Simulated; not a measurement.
# Tl2Br2, r2SCAN: a self-consistent calculation at fixed positions

Program: an electronic-structure code (development build), plane waves with its own PAW datasets. The cell is strained, with displaced atoms. It was generated, and needn't be a real material.

## Input

Lengths are in Å, energies in eV and positions fractional. Keys for the starting density, mixing and convergence are left out.

```yaml
crystal:
  lattice:
    - [7.816194, 0.028768, -0.004401]
    - [0.014384, 3.861727, 0.040727]
    - [-0.0022, 0.040727, 3.912541]
  atoms:
    - { symbol: Tl, position: [0.993678, 0.004145, 0.004766] }
    - { symbol: Tl, position: [0.504511, 0.026011, 0.99621] }
    - { symbol: Br, position: [0.249505, 0.511951, 0.477006] }
    - { symbol: Br, position: [0.753084, 0.493675, 0.511278] }
kpoints:
  mp_grid: { grid: [3, 5, 5], shift: [0.0, 0.0, 0.0] }
magnetization:
  spin_polarized: false
scf:
  occupations: { method: fermi_dirac }
  lower_state_search: "off"
hamiltonian:
  pseudopotentials: { kind: paw }
  xc: r2scan
basis:
  ecutwfc: 500
```

## Result

- Free energy: -28506.6827 eV per cell, -7126.6707 eV per atom (its zero depends on the PAW datasets)
- Energy extrapolated to zero smearing: -28506.6827 eV per cell
- Valence electrons: 40
- k-points at the start of the run: 38
- Spin: not polarised

Electrons near each atom are the smooth valence density's integral over a sphere (radii in Å: Tl 1.40, Br 1.40). The spheres may overlap, only waves up to 11 Å⁻¹ are summed, and the values aren't ionic charges.

| Atom | Electrons |
|---|---|
| Tl 1 | 11.15 |
| Tl 2 | 11.15 |
| Br 3 | 6.08 |
| Br 4 | 6.09 |

Long-wave Fourier components of the smooth valence density, as the integral over the cell of the density times exp(-iG·r), in electrons:

| h k l | d, Å | Re | Im |
|---|---|---|---|
| 1 0 0 | 7.816 | 0.14 | 0.77 |
| 0 0 1 | 3.912 | 8.93 | -0.36 |
| 2 0 0 | 3.908 | 8.84 | 0.33 |
| 0 1 0 | 3.861 | 8.74 | -1.47 |
| 1 0 -1 | 3.500 | 0.72 | 0.94 |
| 1 0 1 | 3.497 | -0.88 | 0.10 |
| 1 1 0 | 3.472 | 0.49 | 1.61 |
| 1 -1 0 | 3.451 | -0.45 | -0.53 |
| 0 1 1 | 2.777 | 17.6 | -1.14 |
| 2 0 -1 | 2.767 | 17.5 | -0.08 |
| 2 0 1 | 2.763 | 17.5 | 0.20 |
| 2 1 0 | 2.757 | 17.3 | -1.20 |
| 2 -1 0 | 2.736 | 17.2 | 1.32 |
| 0 1 -1 | 2.720 | 16.9 | -1.38 |

This state isn't known to be the ground state.
